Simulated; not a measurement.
# S2KCr, HSE06: a self-consistent calculation at fixed positions

Program: an electronic-structure code (development build), plane waves with its own PAW datasets. The cell is strained, with displaced atoms. It was generated, and needn't be a real material.

## Input

Lengths are in Å, energies in eV and positions fractional. Keys for the starting density, mixing and convergence are left out.

```yaml
crystal:
  lattice:
    - [3.649765, -0.132099, -0.085299]
    - [-1.939284, 3.336148, 0.132907]
    - [-0.090024, -1.976883, 6.86848]
  atoms:
    - { symbol: S, position: [0.225271, 0.516494, 0.830133], spin: 0.0 }
    - { symbol: S, position: [0.741073, 0.504175, 0.177218], spin: 0.0 }
    - { symbol: K, position: [0.510634, 0.981523, 0.516548], spin: 0.0 }
    - { symbol: Cr, position: [0.991518, 0.059167, 0.009792], spin: 3.0 }
kpoints:
  mp_grid: { grid: [4, 3, 2], shift: [0, 0, 0] }
magnetization:
  spin_polarized: true
scf:
  occupations: { method: cold, width: 0.0369 }
hamiltonian:
  pseudopotentials: { kind: paw }
  xc: hse06
basis:
  ecutwfc: 420
```

## Result

The hybrid ran on the mesh above. Its free energy and density were then corrected to a 6×6×3 mesh, by adding the change that a PBE run showed between the two meshes.

- Free energy: -6724.6399 eV per cell, -1681.1600 eV per atom (its zero depends on the PAW datasets)
- Valence electrons: 35
- k-points at the start of the run: 14
- Spin: collinear
- Total spin moment of the cell: about 3.0 μB

Electrons near each atom are the smooth valence density's integral over a sphere (radii in Å: S 1.32, K 1.40, Cr 1.40). The spheres may overlap, only waves up to 11 Å⁻¹ are summed, and the values aren't ionic charges. The spin moments are the program's own, from other spheres that don't overlap.

| Atom | Electrons | Spin moment, μB |
|---|---|---|
| S 1 | 5.50 | -0.09 |
| S 2 | 5.44 | -0.11 |
| K 3 | 7.89 | 0.00 |
| Cr 4 | 13.31 | 2.75 |

Long-wave Fourier components of the smooth valence density, as its integral over the cell times exp(-iG·r), in electrons:

| h k l | d, Å | Re | Im |
|---|---|---|---|
| 0 0 1 | 6.915 | 9.80 | -0.07 |
| 0 0 2 | 3.458 | 11.7 | -2.21 |
| 1 -1 0 | 3.270 | 3.04 | 4.95 |
| 0 1 -1 | 3.194 | 1.45 | -4.01 |
| 0 1 0 | 3.160 | 8.32 | -2.53 |
| 1 -1 1 | 3.065 | 8.66 | 1.16 |
| 1 0 0 | 3.050 | 4.53 | 0.87 |
| 1 0 -1 | 2.970 | 9.68 | 0.65 |
| 1 -1 -1 | 2.858 | 16.9 | 4.66 |
| 0 1 -2 | 2.695 | 15.3 | -0.71 |
| 1 0 1 | 2.640 | 16.6 | -0.51 |
| 0 1 1 | 2.634 | 1.30 | -3.51 |
| 1 0 -2 | 2.492 | 0.95 | 0.40 |
| 1 -1 2 | 2.491 | 1.23 | 3.69 |

This state isn't known to be the ground state. A hybrid can settle in a wrong state on a partly filled d or f shell, so these values are doubtful.
